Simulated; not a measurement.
# W2Au2Si, PBE +U with spin-orbit coupling: a self-consistent calculation at fixed positions

Program: an electronic-structure code (development build), plane waves with its own PAW datasets. The cell is a crystal's, with a point defect. It was generated, and needn't be a real material.

## Input

Lengths are in Å, energies in eV and positions fractional. Keys for the starting density, mixing and convergence are left out.

```yaml
crystal:
  lattice:
    - [4.16017, -0.005982, 0.006115]
    - [-2.085265, 3.631013, -0.031037]
    - [0.009877, -0.052181, 6.744942]
  atoms:
    - { symbol: W, position: [0.004886, 0.019147, 0.508257] }
    - { symbol: Au, position: [0.637168, 0.317024, 0.216068] }
    - { symbol: Au, position: [0.638629, 0.327481, 0.792004] }
    - { symbol: W, position: [0.029195, 0.027971, 0.005698] }
    - { symbol: Si, position: [0.376879, 0.666431, 0.296542] }
kpoints:
  mp_grid: { grid: [5, 5, 3], shift: [0.5, 0.5, 0.0] }
magnetization:
  noncollinear: true
  spin_orbit: true
scf:
  occupations: { method: fermi_dirac }
hamiltonian:
  pseudopotentials: { kind: paw_fr }
  xc: pbe
  hubbard:
    projectors: all-electron-ortho-atomic
    sites: [{ species: W, l: d, u_eff: 3.07 }]
basis:
  ecutwfc: 420
```

## Result

- Free energy: -47815.9824 eV per cell, -9563.1965 eV per atom (its zero depends on the PAW datasets)
- Energy extrapolated to zero smearing: -47815.9340 eV per cell
- Valence electrons: 70
- k-points at the start of the run: 38
- Spin: spinor wavefunctions, with every site's spin moment under 0.01 μB

Electrons near each atom are the smooth valence density's integral over a sphere (radii in Å: W 1.40, Au 1.40, Si 1.40). The spheres may overlap, only waves up to 11 Å⁻¹ are summed, and the values aren't ionic charges.

| Atom | Electrons |
|---|---|
| W 1 | 11.97 |
| Au 2 | 18.25 |
| Au 3 | 17.86 |
| W 4 | 12.12 |
| Si 5 | 3.68 |

Eigenvalues of the Hubbard occupation matrices (spin and orbital together):

- W 1 5d: 0.19 0.19 0.27 0.27 0.49 0.49 0.75 0.75 0.78 0.78
- W 4 5d: 0.26 0.26 0.28 0.28 0.39 0.39 0.73 0.73 0.81 0.81

Long-wave Fourier components of the smooth valence density, as its integral over the cell times exp(-iG·r), in electrons:

| h k l | d, Å | Re | Im |
|---|---|---|---|
| 0 0 1 | 6.744 | 7.17 | -2.89 |
| 0 1 0 | 3.628 | 4.67 | -25.4 |
| 1 -1 0 | 3.613 | 6.27 | -22.3 |
| 1 0 0 | 3.605 | -1.34 | 17.4 |
| 0 0 2 | 3.372 | -7.63 | 0.59 |
| 0 1 -1 | 3.216 | -2.98 | -6.05 |
| 1 -1 1 | 3.199 | -0.93 | -5.46 |
| 1 0 -1 | 3.186 | -2.82 | 2.35 |
| 0 1 1 | 3.175 | -1.89 | -5.91 |
| 1 0 1 | 3.172 | -4.36 | 4.55 |
| 1 -1 -1 | 3.172 | -3.41 | -7.41 |
| 0 1 -2 | 2.489 | 18.5 | 15.0 |
| 1 -1 2 | 2.478 | 18.7 | 14.4 |
| 1 0 -2 | 2.469 | 22.8 | -12.0 |

A later search on this cell and these settings reached a state 199 meV per atom lower, so the state above isn't the ground state.
